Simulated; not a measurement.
# Si8Y4, r2SCAN: a self-consistent calculation at fixed positions

Program: an electronic-structure code (development build), plane waves with its own PAW datasets. The cell is a slab in vacuum. It was generated, and needn't be a real material.

## Input

Lengths are in Å, energies in eV and positions fractional. Keys for the starting density, mixing and convergence are left out.

```yaml
crystal:
  lattice:
    - [4.038027, 0.0, 0.0]
    - [2.084103, -7.056175, 0.0]
    - [0.0, 0.0, 23.84724236]
  atoms:
    - { symbol: Si, position: [0.393979, 0.209893, 0.38568846] }
    - { symbol: Si, position: [0.286602, 0.391904, 0.55234931] }
    - { symbol: Si, position: [0.114646, 0.773871, 0.42796688] }
    - { symbol: Si, position: [0.985958, 0.94061, 0.59340099] }
    - { symbol: Si, position: [0.258925, 0.453312, 0.45360667] }
    - { symbol: Si, position: [0.109683, 0.651715, 0.61440708] }
    - { symbol: Si, position: [0.513354, 0.90993, 0.41090341] }
    - { symbol: Si, position: [0.420494, 0.102744, 0.5781789] }
    - { symbol: "Y", position: [0.902095, 0.155126, 0.48045217] }
    - { symbol: "Y", position: [0.777644, 0.347638, 0.64356466] }
    - { symbol: "Y", position: [0.730136, 0.514441, 0.35643534] }
    - { symbol: "Y", position: [0.628081, 0.700775, 0.52460318] }
kpoints:
  mp_grid: { grid: [5, 3, 1], shift: [0.5, 0.0, 0.0] }
magnetization:
  spin_polarized: false
scf:
  occupations: { method: fermi_dirac }
  lower_state_search: "off"
hamiltonian:
  pseudopotentials: { kind: paw }
  xc: r2scan
efield:
  axis: 3
  dipole_correction: true
  amplitude: -0.155
basis:
  ecutwfc: 500
```

## Result

- Free energy: -20553.4021 eV per cell, -1712.7835 eV per atom (its zero depends on the PAW datasets)
- Energy extrapolated to zero smearing: -20553.3122 eV per cell
- Valence electrons: 76
- k-points at the start of the run: 8
- Spin: not polarised

Electrons near each atom are the smooth valence density's integral over a sphere (radii in Å: Si 1.40, Y 1.40). The spheres may overlap, only waves up to 11 Å⁻¹ are summed, and the values aren't ionic charges.

| Atom | Electrons |
|---|---|
| Si 1 | 3.48 |
| Si 2 | 3.80 |
| Si 3 | 3.69 |
| Si 4 | 3.74 |
| Si 5 | 3.62 |
| Si 6 | 3.62 |
| Si 7 | 3.76 |
| Si 8 | 3.75 |
| Y 9 | 8.92 |
| Y 10 | 8.82 |
| Y 11 | 8.77 |
| Y 12 | 8.92 |

Long-wave Fourier components of the smooth valence density, as its integral over the cell times exp(-iG·r), in electrons:

| h k l | d, Å | Re | Im |
|---|---|---|---|
| 0 0 1 | 23.847 | -61.9 | 0.76 |
| 0 0 2 | 11.924 | 29.7 | -1.12 |
| 0 0 3 | 7.949 | -0.46 | 1.05 |
| 0 1 0 | 7.056 | -9.90 | -4.82 |
| 0 1 1 | 6.766 | 8.37 | 3.97 |
| 0 1 -1 | 6.766 | 2.05 | 1.27 |
| 0 1 2 | 6.072 | 1.70 | 0.87 |
| 0 1 -2 | 6.072 | 7.54 | 3.08 |
| 0 0 4 | 5.962 | -10.6 | -0.70 |
| 0 1 3 | 5.277 | -12.1 | -5.84 |
| 0 1 -3 | 5.277 | -9.76 | -3.93 |
| 0 0 5 | 4.769 | 4.04 | 0.32 |
| 0 1 4 | 4.554 | 14.9 | 7.18 |
| 0 1 -4 | 4.554 | 2.19 | 0.17 |

This state isn't known to be the ground state.
